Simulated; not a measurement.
# TbSe2K, a composed functional: a self-consistent calculation at fixed positions

Program: an electronic-structure code (development build), plane waves with its own PAW datasets. The cell is a known structure type with other elements put in, then strained and with its atoms displaced. It was generated, and needn't be a real material.

## Input

Lengths are in Å, energies in eV and positions fractional. Keys for the starting density, mixing and convergence are left out.

```yaml
crystal:
  lattice:
    - [2.046322, 3.540066, 0.012258]
    - [-2.048719, 3.54145, 0.049749]
    - [-2.117984, 1.247843, 7.670628]
  atoms:
    - { symbol: Tb, position: [0.513459, 0.979329, 0.503737], spin: 6.0 }
    - { symbol: Se, position: [0.234803, 0.521815, 0.699503] }
    - { symbol: Se, position: [0.774689, 0.461141, 0.300772] }
    - { symbol: K, position: [0.001837, 0.007247, 0.997222] }
kpoints:
  mp_grid: { grid: [3, 3, 1], shift: [0, 0, 0] }
magnetization:
  spin_polarized: true
scf:
  occupations: { method: cold, width: 0.1116 }
hamiltonian:
  pseudopotentials: { kind: paw }
  xc: { preset: r2scan0, exx: 0.069 }
basis:
  ecutwfc: 500
```

## Result

The hybrid ran on the mesh above. Its free energy and density were then corrected to a 5×5×3 mesh, by adding the change that an r2SCAN run showed between the two meshes.

- Free energy: -22462.5817 eV per cell, -5615.6454 eV per atom (its zero depends on the PAW datasets)
- Valence electrons: 60
- k-points at the start of the run: 5
- Spin: collinear
- Total spin moment of the cell: about 6.0 μB

Electrons near each atom are the smooth valence density's integral over a sphere (radii in Å: Tb 1.40, Se 1.40, K 1.40). The spheres may overlap, only waves up to 11 Å⁻¹ are summed, and the values aren't ionic charges. The spin moments are the program's own, from other spheres that don't overlap.

| Atom | Electrons | Spin moment, μB |
|---|---|---|
| Tb 1 | 16.68 | 5.96 |
| Se 2 | 15.23 | -0.01 |
| Se 3 | 15.20 | -0.01 |
| K 4 | 7.85 | 0.00 |

Long-wave Fourier components of the smooth valence density, as the integral over the cell of the density times exp(-iG·r), in electrons:

| h k l | d, Å | Re | Im |
|---|---|---|---|
| 0 0 1 | 7.640 | -18.6 | 0.54 |
| 0 0 2 | 3.820 | -0.82 | -0.38 |
| 0 1 1 | 3.517 | -3.89 | -1.36 |
| 1 0 0 | 3.498 | -3.95 | 0.92 |
| 1 1 0 | 3.490 | -5.42 | -0.86 |
| 1 1 1 | 3.399 | -4.82 | -0.47 |
| 1 0 -1 | 3.393 | -5.15 | -0.26 |
| 0 1 0 | 3.364 | -5.20 | 0.12 |
| 0 1 2 | 3.049 | 36.7 | 1.94 |
| 1 0 1 | 3.005 | 36.3 | -1.82 |
| 1 1 -1 | 2.989 | 36.7 | 0.91 |
| 1 1 2 | 2.826 | 5.19 | 0.16 |
| 1 0 -2 | 2.813 | 4.09 | -0.09 |
| 0 1 -1 | 2.772 | 4.11 | -1.40 |

This state isn't known to be the ground state. The atoms' spin moments are those before the correction to the finer mesh. A hybrid can settle in a wrong state on a partly filled d or f shell, so these values are doubtful.
